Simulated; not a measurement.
# Ho2Cr2Si6, PBE: a self-consistent calculation at fixed positions

Program: an electronic-structure code (development build), plane waves with its own PAW datasets. The cell is a known structure type with other elements put in, at an estimated volume. It was generated, and needn't be a real material.

## Input

Lengths are in Å, energies in eV and positions fractional. Keys for the starting density, mixing and convergence are left out.

```yaml
crystal:
  lattice:
    - [3.91287586, 0.0, 0.0]
    - [1.95643743, -10.46778167, 0.0]
    - [0.0, 0.0, -3.92896601]
  atoms:
    - { symbol: Ho, position: [0.33122, 0.33756, 0.5], spin: 4.0 }
    - { symbol: Ho, position: [0.66878, 0.66244, 0.5], spin: -4.0 }
    - { symbol: Cr, position: [0.11061, 0.77878, 0.0], spin: 3.0 }
    - { symbol: Cr, position: [0.88939, 0.22122, 0.0], spin: -3.0 }
    - { symbol: Si, position: [0.05585, 0.8883, 0.5], spin: 0.0 }
    - { symbol: Si, position: [0.94415, 0.1117, 0.5], spin: 0.0 }
    - { symbol: Si, position: [0.21787, 0.56426, 0.0], spin: 0.0 }
    - { symbol: Si, position: [0.78213, 0.43574, 0.0], spin: 0.0 }
    - { symbol: Si, position: [0.44397, 0.11206, 0.0], spin: 0.0 }
    - { symbol: Si, position: [0.55603, 0.88794, 0.0], spin: 0.0 }
kpoints:
  mp_grid: { grid: [5, 2, 5], shift: [0.0, 0.0, 0.5] }
magnetization:
  spin_polarized: true
scf:
  occupations: { method: cold, width: 0.0371 }
hamiltonian:
  pseudopotentials: { kind: paw }
  xc: pbe
basis:
  ecutwfc: 420
```

## Result

- Free energy: -33210.7275 eV per cell, -3321.0727 eV per atom (its zero depends on the PAW datasets)
- Energy extrapolated to zero smearing: -33210.7271 eV per cell
- Valence electrons: 94
- k-points at the start of the run: 26 (the crystal's symmetry wasn't imposed)
- Spin: collinear
- Total spin moment of the cell: about 0.5 μB

Electrons near each atom are the smooth valence density's integral over a sphere (radii in Å: Ho 1.40, Cr 1.40, Si 1.40). The spheres may overlap, only waves up to 11 Å⁻¹ are summed, and the values aren't ionic charges. The spin moments are the program's own, from other spheres that don't overlap.

| Atom | Electrons | Spin moment, μB |
|---|---|---|
| Ho 1 | 18.98 | 3.69 |
| Ho 2 | 18.98 | -3.69 |
| Cr 3 | 14.23 | 0.75 |
| Cr 4 | 14.24 | -0.37 |
| Si 5 | 3.73 | -0.01 |
| Si 6 | 3.73 | 0.01 |
| Si 7 | 3.76 | -0.01 |
| Si 8 | 3.76 | 0.00 |
| Si 9 | 3.74 | 0.01 |
| Si 10 | 3.74 | -0.01 |

Long-wave Fourier components of the smooth valence density, as its integral over the cell times exp(-iG·r), in electrons:

| h k l | d, Å | Re | Im |
|---|---|---|---|
| 0 1 0 | 10.468 | -11.7 | 0.00 |
| 0 2 0 | 5.234 | -33.4 | 0.00 |
| 0 0 1 | 3.929 | -5.55 | 0.00 |
| 1 0 0 | 3.846 | 2.39 | 0.00 |
| 1 1 0 | 3.846 | 2.39 | 0.00 |
| 0 1 1 | 3.678 | 16.7 | -0.01 |
| 0 1 -1 | 3.678 | 16.7 | 0.00 |
| 0 3 0 | 3.489 | 14.6 | 0.01 |
| 1 -1 0 | 3.413 | 17.5 | 0.00 |
| 1 2 0 | 3.413 | 17.5 | -0.01 |
| 0 2 1 | 3.142 | -3.91 | 0.00 |
| 0 2 -1 | 3.142 | -3.91 | 0.00 |
| 1 -2 0 | 2.859 | -30.1 | 0.00 |
| 1 3 0 | 2.859 | -30.1 | -0.01 |

This state isn't known to be the ground state. An open f shell has many self-consistent states, and a run often ends in a higher one.
